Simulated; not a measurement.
# Ta4Se8Ga, r2SCAN: a self-consistent calculation at fixed positions

Program: an electronic-structure code (development build), plane waves with its own PAW datasets. The cell is disordered. It was generated, and needn't be a real material.

## Input

Lengths are in Å, energies in eV and positions fractional. Keys for the starting density, mixing and convergence are left out.

```yaml
crystal:
  lattice:
    - [6.670917, 0.553718, 0.557754]
    - [0.306613, 7.52666, -0.458667]
    - [-0.273542, 0.546891, 5.520105]
  atoms:
    - { symbol: Ta, position: [0.664883, 0.578297, 0.835884] }
    - { symbol: Ta, position: [0.705141, 0.174887, 0.656865] }
    - { symbol: Ta, position: [0.492045, 0.947019, 0.060446] }
    - { symbol: Ta, position: [0.099966, 0.37024, 0.783062] }
    - { symbol: Se, position: [0.242974, 0.684076, 0.935329] }
    - { symbol: Se, position: [0.963743, 0.21011, 0.233705] }
    - { symbol: Se, position: [0.488981, 0.630841, 0.370942] }
    - { symbol: Se, position: [0.215484, 0.438927, 0.26757] }
    - { symbol: Se, position: [0.069266, 0.995955, 0.853815] }
    - { symbol: Se, position: [0.31749, 0.122889, 0.472237] }
    - { symbol: Se, position: [0.143639, 0.806965, 0.473082] }
    - { symbol: Se, position: [0.871957, 0.628029, 0.317564] }
    - { symbol: Ga, position: [0.581069, 0.298332, 0.181454] }
kpoints:
  mp_grid: { grid: [3, 3, 3], shift: [0.0, 0.5, 0.0] }
magnetization:
  spin_polarized: false
scf:
  occupations: { method: fermi_dirac }
  lower_state_search: "off"
hamiltonian:
  pseudopotentials: { kind: paw }
  xc: r2scan
basis:
  ecutwfc: 500
```

## Result

- Free energy: -87380.8648 eV per cell, -6721.6050 eV per atom (its zero depends on the PAW datasets)
- Energy extrapolated to zero smearing: -87380.6755 eV per cell
- Valence electrons: 193
- k-points at the start of the run: 14
- Spin: not polarised

Electrons near each atom are the smooth valence density's integral over a sphere (radii in Å: Ta 1.40, Se 1.40, Ga 1.40). The spheres may overlap, only waves up to 11 Å⁻¹ are summed, and the values aren't ionic charges.

| Atom | Electrons |
|---|---|
| Ta 1 | 10.77 |
| Ta 2 | 10.76 |
| Ta 3 | 10.78 |
| Ta 4 | 10.79 |
| Se 5 | 15.19 |
| Se 6 | 15.09 |
| Se 7 | 15.14 |
| Se 8 | 15.32 |
| Se 9 | 15.08 |
| Se 10 | 15.11 |
| Se 11 | 15.04 |
| Se 12 | 15.00 |
| Ga 13 | 12.12 |

Long-wave Fourier components of the smooth valence density, as its integral over the cell times exp(-iG·r), in electrons:

| h k l | d, Å | Re | Im |
|---|---|---|---|
| 0 1 0 | 7.491 | -11.3 | -1.75 |
| 1 0 0 | 6.666 | 8.63 | -27.9 |
| 0 0 1 | 5.546 | -5.62 | -25.5 |
| 1 1 0 | 5.295 | 17.1 | -11.6 |
| 1 -1 0 | 4.715 | -5.30 | -3.45 |
| 0 1 1 | 4.525 | -5.19 | 20.4 |
| 0 1 -1 | 4.393 | 4.90 | -18.9 |
| 1 0 1 | 4.345 | -0.83 | 12.7 |
| 1 0 -1 | 4.186 | -0.18 | -2.70 |
| 1 1 1 | 3.933 | 12.1 | 11.8 |
| 0 2 0 | 3.745 | -11.1 | -28.8 |
| 1 1 -1 | 3.734 | 4.57 | -13.7 |
| 1 -1 1 | 3.605 | -2.66 | 16.3 |
| 1 -1 -1 | 3.580 | -12.6 | 18.1 |

This state isn't known to be the ground state.
